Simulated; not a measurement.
# Rh2Sb2, PBE: a self-consistent calculation at fixed positions

Program: an electronic-structure code (development build), plane waves with its own PAW datasets. The cell is a known structure type with other elements put in, at an estimated volume. It was generated, and needn't be a real material.

## Input

Lengths are in Å, energies in eV and positions fractional. Keys for the starting density, mixing and convergence are left out.

```yaml
crystal:
  lattice:
    - [2.104389, 3.644905, 0.0]
    - [-2.104389, 3.644905, 0.0]
    - [0.0, 0.0, 5.08613]
  atoms:
    - { symbol: Rh, position: [0.3333, 0.3334, 0.25] }
    - { symbol: Rh, position: [0.6666, 0.6667, 0.75] }
    - { symbol: Sb, position: [0.0, 0.0, 0.0] }
    - { symbol: Sb, position: [0.0, 0.0, 0.5] }
kpoints:
  mp_grid: { grid: [5, 5, 4], shift: [0.0, 0.0, 0.0] }
magnetization:
  spin_polarized: false
scf:
  occupations: { method: gaussian, width: 0.0235 }
  lower_state_search: "off"
hamiltonian:
  pseudopotentials: { kind: paw }
  xc: pbe
basis:
  ecutwfc: 420
```

## Result

- Free energy: -25772.9832 eV per cell, -6443.2458 eV per atom (its zero depends on the PAW datasets)
- Energy extrapolated to zero smearing: -25772.9823 eV per cell
- Valence electrons: 64
- k-points at the start of the run: 27
- Spin: not polarised

Electrons near each atom are the smooth valence density's integral over a sphere (radii in Å: Rh 1.40, Sb 1.40). The spheres may overlap, only waves up to 11 Å⁻¹ are summed, and the values aren't ionic charges.

| Atom | Electrons |
|---|---|
| Rh 1 | 16.27 |
| Rh 2 | 16.27 |
| Sb 3 | 13.48 |
| Sb 4 | 13.48 |

Long-wave Fourier components of the smooth valence density, as the integral over the cell of the density times exp(-iG·r), in electrons:

| h k l | d, Å | Re | Im |
|---|---|---|---|
| 1 0 0 | 3.645 | 8.02 | 0.00 |
| 0 1 0 | 3.645 | 8.02 | 0.00 |
| 1 1 0 | 3.645 | 8.03 | 0.00 |
| 1 0 1 | 2.963 | -18.4 | -0.01 |
| 1 0 -1 | 2.963 | 18.4 | 0.01 |
| 0 1 1 | 2.963 | -18.4 | 0.01 |
| 0 1 -1 | 2.963 | 18.4 | -0.01 |
| 1 1 1 | 2.963 | 18.4 | 0.00 |
| 1 1 -1 | 2.963 | -18.4 | 0.00 |
| 0 0 2 | 2.543 | -3.17 | 0.00 |
| 1 -1 0 | 2.104 | 26.9 | 0.01 |
| 2 1 0 | 2.104 | 26.9 | 0.00 |
| 1 2 0 | 2.104 | 26.9 | 0.00 |
| 1 0 2 | 2.086 | 19.4 | 0.00 |

This state isn't known to be the ground state.
